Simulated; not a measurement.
# Ir, PBE: a self-consistent calculation at fixed positions

Program: an electronic-structure code (development build), plane waves with its own PAW datasets. The system is an isolated atom, molecule or cluster in a periodic box.

## Input

Lengths are in Å, energies in eV and positions fractional. Keys for the starting density, mixing and convergence are left out.

```yaml
crystal:
  lattice:
    - [6.257651, 0.0, 0.0]
    - [0.0, 5.762074, 0.0]
    - [0.0, 0.0, 9.380252]
  atoms:
    - { symbol: Ir, position: [0.855763, 0.386243, 0.531133] }
kpoints:
  mp_grid: { grid: [1, 1, 1], shift: [0.0, 0.0, 0.0] }
magnetization:
  spin_polarized: false
scf:
  occupations: { method: fermi_dirac }
  lower_state_search: "off"
hamiltonian:
  pseudopotentials: { kind: paw }
  xc: pbe
basis:
  ecutwfc: 420
```

## Result

- Free energy: -11927.3094 eV per cell, -11927.3094 eV per atom (its zero depends on the PAW datasets)
- Energy extrapolated to zero smearing: -11926.9764 eV per cell
- Valence electrons: 17
- k-points at the start of the run: 1
- Spin: not polarised

Electrons near each atom are the smooth valence density's integral over a sphere (radii in Å: Ir 1.40). The spheres may overlap, only waves up to 11 Å⁻¹ are summed, and the values aren't ionic charges.

| Atom | Electrons |
|---|---|
| Ir 1 | 15.24 |

Long-wave Fourier components of the smooth valence density, as its integral over the cell times exp(-iG·r), in electrons:

| h k l | d, Å | Re | Im |
|---|---|---|---|
| 0 0 1 | 9.380 | -15.6 | 3.10 |
| 1 0 0 | 6.258 | 9.10 | 11.6 |
| 0 1 0 | 5.762 | -10.9 | -9.42 |
| 1 0 1 | 5.206 | -10.6 | -9.08 |
| 1 0 -1 | 5.206 | -6.29 | -12.4 |
| 0 1 1 | 4.910 | 11.8 | 6.74 |
| 0 1 -1 | 4.910 | 8.33 | 10.7 |
| 0 0 2 | 4.690 | 12.4 | -5.10 |
| 1 1 0 | 4.239 | 0.64 | -12.7 |
| 1 -1 0 | 4.239 | -12.4 | -2.41 |
| 1 1 1 | 3.863 | 1.74 | 11.9 |
| 1 1 -1 | 3.863 | -2.92 | 11.7 |
| 1 -1 1 | 3.863 | 12.0 | -0.05 |
| 1 -1 -1 | 3.863 | 11.1 | 4.54 |

This state isn't known to be the ground state.
